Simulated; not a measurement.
# Ca2IP, PBE: a self-consistent calculation at fixed positions

Program: an electronic-structure code (development build), plane waves with its own PAW datasets. The cell matches entry 1538036 of the Crystallography Open Database, at 1.003 times its volume per atom.

## Input

Lengths are in Å, energies in eV and positions fractional. Keys for the starting density, mixing and convergence are left out.

```yaml
crystal:
  lattice:
    - [4.314073, 0.0, 0.0]
    - [-2.157036, 3.736097, 0.0]
    - [-2.157036, 1.245366, 7.40366]
  atoms:
    - { symbol: Ca, position: [0.2297, 0.7703, 0.6891] }
    - { symbol: Ca, position: [0.7703, 0.2297, 0.3109] }
    - { symbol: I, position: [0.0, 0.0, 0.0] }
    - { symbol: P, position: [0.5, 0.5, 0.5] }
kpoints:
  mp_grid: { grid: [5, 5, 3], shift: [0.5, 0.5, 0.0] }
magnetization:
  spin_polarized: false
scf:
  occupations: { method: gaussian, width: 0.0744 }
  lower_state_search: "off"
hamiltonian:
  pseudopotentials: { kind: paw }
  xc: pbe
basis:
  ecutwfc: 420
```

## Result

- Free energy: -11908.0251 eV per cell, -2977.0063 eV per atom (its zero depends on the PAW datasets)
- Energy extrapolated to zero smearing: -11908.0251 eV per cell
- Valence electrons: 42
- k-points at the start of the run: 24
- Spin: not polarised

Electrons near each atom are the smooth valence density's integral over a sphere (radii in Å: Ca 1.40, I 1.40, P 1.39). The spheres may overlap, only waves up to 11 Å⁻¹ are summed, and the values aren't ionic charges.

| Atom | Electrons |
|---|---|
| Ca 1 | 8.44 |
| Ca 2 | 8.44 |
| I 3 | 15.15 |
| P 4 | 4.54 |

Long-wave Fourier components of the smooth valence density, as its integral over the cell times exp(-iG·r), in electrons:

| h k l | d, Å | Re | Im |
|---|---|---|---|
| 0 0 1 | 7.404 | 4.35 | 0.00 |
| 0 0 2 | 3.702 | 5.28 | 0.00 |
| 0 1 0 | 3.684 | 10.7 | 0.00 |
| 1 0 0 | 3.684 | 10.7 | 0.00 |
| 1 -1 -1 | 3.684 | 10.7 | 0.00 |
| 0 1 1 | 3.541 | 1.86 | 0.00 |
| 1 0 -1 | 3.541 | 1.86 | 0.00 |
| 1 -1 0 | 3.541 | 1.86 | 0.00 |
| 0 1 -1 | 3.100 | 22.4 | 0.00 |
| 1 0 1 | 3.100 | 22.4 | 0.00 |
| 1 -1 -2 | 3.100 | 22.4 | 0.00 |
| 0 1 2 | 2.859 | 14.6 | 0.00 |
| 1 0 -2 | 2.859 | 14.6 | 0.00 |
| 1 -1 1 | 2.859 | 14.6 | 0.00 |

This state isn't known to be the ground state.
